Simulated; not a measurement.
# V4Te8, a composed functional: a self-consistent calculation at fixed positions

Program: an electronic-structure code (development build), plane waves with its own PAW datasets. The cell is a known structure type with other elements put in, at an estimated volume. It was generated, and needn't be a real material.

## Input

Lengths are in Å, energies in eV and positions fractional. Keys for the starting density, mixing and convergence are left out.

```yaml
crystal:
  lattice:
    - [6.343733, 0.0, 0.0]
    - [0.0, 6.343733, 0.0]
    - [0.0, 0.0, 6.343733]
  atoms:
    - { symbol: V, position: [0.0, 0.0, 0.0] }
    - { symbol: V, position: [0.5, 0.0, 0.5] }
    - { symbol: V, position: [0.5, 0.5, 0.0] }
    - { symbol: V, position: [0.0, 0.5, 0.5] }
    - { symbol: Te, position: [0.384, 0.384, 0.384] }
    - { symbol: Te, position: [0.116, 0.616, 0.884] }
    - { symbol: Te, position: [0.884, 0.116, 0.616] }
    - { symbol: Te, position: [0.616, 0.884, 0.116] }
    - { symbol: Te, position: [0.616, 0.616, 0.616] }
    - { symbol: Te, position: [0.884, 0.384, 0.116] }
    - { symbol: Te, position: [0.116, 0.884, 0.384] }
    - { symbol: Te, position: [0.384, 0.116, 0.884] }
kpoints:
  mp_grid: { grid: [3, 3, 3], shift: [0.5, 0.5, 0.5] }
magnetization:
  spin_polarized: false
scf:
  occupations: { method: fermi_dirac }
  lower_state_search: "off"
hamiltonian:
  pseudopotentials: { kind: paw }
  xc: { exchange: { rpw86: 0.84, pbe: 0.16 }, correlation: pbesol }
basis:
  ecutwfc: 420
```

## Result

- Free energy: -67999.6701 eV per cell, -5666.6392 eV per atom (its zero depends on the PAW datasets)
- Energy extrapolated to zero smearing: -67999.2110 eV per cell
- Valence electrons: 180
- k-points at the start of the run: 4
- Spin: not polarised

Electrons near each atom are the smooth valence density's integral over a sphere (radii in Å: V 1.40, Te 1.40). The spheres may overlap, only waves up to 11 Å⁻¹ are summed, and the values aren't ionic charges.

| Atom | Electrons |
|---|---|
| V 1 | 12.38 |
| V 2 | 12.38 |
| V 3 | 12.38 |
| V 4 | 12.38 |
| Te 5 | 14.42 |
| Te 6 | 14.42 |
| Te 7 | 14.42 |
| Te 8 | 14.42 |
| Te 9 | 14.42 |
| Te 10 | 14.42 |
| Te 11 | 14.42 |
| Te 12 | 14.42 |

Long-wave Fourier components of the smooth valence density, as the integral over the cell of the density times exp(-iG·r), in electrons:

| h k l | d, Å | Re | Im |
|---|---|---|---|
| 1 1 1 | 3.663 | 1.87 | 0.00 |
| 1 1 -1 | 3.663 | 1.87 | 0.00 |
| 1 -1 1 | 3.663 | 1.87 | 0.00 |
| 1 -1 -1 | 3.663 | 1.87 | 0.00 |
| 0 0 2 | 3.172 | 43.8 | 0.00 |
| 0 2 0 | 3.172 | 43.8 | 0.00 |
| 2 0 0 | 3.172 | 43.8 | 0.00 |
| 0 2 1 | 2.837 | 47.5 | 0.00 |
| 0 2 -1 | 2.837 | -47.5 | 0.00 |
| 1 0 2 | 2.837 | 47.5 | 0.00 |
| 1 0 -2 | 2.837 | -47.5 | 0.00 |
| 2 1 0 | 2.837 | 47.5 | 0.00 |
| 2 -1 0 | 2.837 | -47.5 | 0.00 |
| 1 1 2 | 2.590 | -32.3 | 0.00 |

This state isn't known to be the ground state.
